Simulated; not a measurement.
# N8, PBE: a self-consistent calculation at fixed positions

Program: an electronic-structure code (development build), plane waves with its own PAW datasets. The cell is strained, with displaced atoms. It was generated, and needn't be a real material.

## Input

Lengths are in Å, energies in eV and positions fractional. Keys for the starting density, mixing and convergence are left out.

```yaml
crystal:
  lattice:
    - [5.54690754, -0.04988418, -0.09837833]
    - [-0.04988418, 5.62526816, -0.04139823]
    - [-0.09837833, -0.04139823, 5.54838166]
  atoms:
    - { symbol: "N", position: [0.04888443, 0.07091155, 0.04371993] }
    - { symbol: "N", position: [0.42966268, 0.94377342, 0.54805791] }
    - { symbol: "N", position: [0.55273825, 0.43084936, 0.93541855] }
    - { symbol: "N", position: [0.94785155, 0.54192756, 0.45823317] }
    - { symbol: "N", position: [0.95528062, 0.94307385, 0.92951604] }
    - { symbol: "N", position: [0.54399566, 0.04113615, 0.43426414] }
    - { symbol: "N", position: [0.41871731, 0.56646218, 0.04878098] }
    - { symbol: "N", position: [0.05304985, 0.43719701, 0.5634611] }
kpoints:
  mp_grid: { grid: [3, 3, 3], shift: [0.5, 0.0, 0.0] }
magnetization:
  spin_polarized: false
scf:
  occupations: { method: fermi_dirac }
  lower_state_search: "off"
hamiltonian:
  pseudopotentials: { kind: paw }
  xc: pbe
basis:
  ecutwfc: 420
```

## Result

- Free energy: -3070.0583 eV per cell, -383.7573 eV per atom (its zero depends on the PAW datasets)
- Energy extrapolated to zero smearing: -3070.0583 eV per cell
- Valence electrons: 40
- k-points at the start of the run: 14
- Spin: not polarised

Electrons near each atom are the smooth valence density's integral over a sphere (radii in Å: N 1.02). The spheres may overlap, only waves up to 11 Å⁻¹ are summed, and the values aren't ionic charges.

| Atom | Electrons |
|---|---|
| N 1 | 5.66 |
| N 2 | 5.68 |
| N 3 | 4.99 |
| N 4 | 5.88 |
| N 5 | 5.66 |
| N 6 | 5.68 |
| N 7 | 4.99 |
| N 8 | 5.88 |

Long-wave Fourier components of the smooth valence density, as its integral over the cell times exp(-iG·r), in electrons:

| h k l | d, Å | Re | Im |
|---|---|---|---|
| 0 1 0 | 5.624 | 0.17 | -0.57 |
| 0 0 1 | 5.545 | -0.13 | 1.20 |
| 1 0 0 | 5.544 | 0.60 | -1.51 |
| 1 0 -1 | 3.992 | 0.26 | -1.33 |
| 1 -1 0 | 3.985 | -1.07 | 0.78 |
| 0 1 -1 | 3.979 | 0.01 | 0.17 |
| 0 1 1 | 3.919 | 0.20 | -0.90 |
| 1 1 0 | 3.913 | -0.26 | -0.84 |
| 1 0 1 | 3.852 | 0.15 | 0.85 |
| 1 -1 -1 | 3.259 | 21.4 | -0.38 |
| 1 1 -1 | 3.252 | 22.8 | 0.51 |
| 1 -1 1 | 3.213 | 22.6 | 1.65 |
| 1 1 1 | 3.144 | 22.0 | 2.15 |
| 0 2 0 | 2.812 | 17.8 | 0.80 |

This state isn't known to be the ground state.
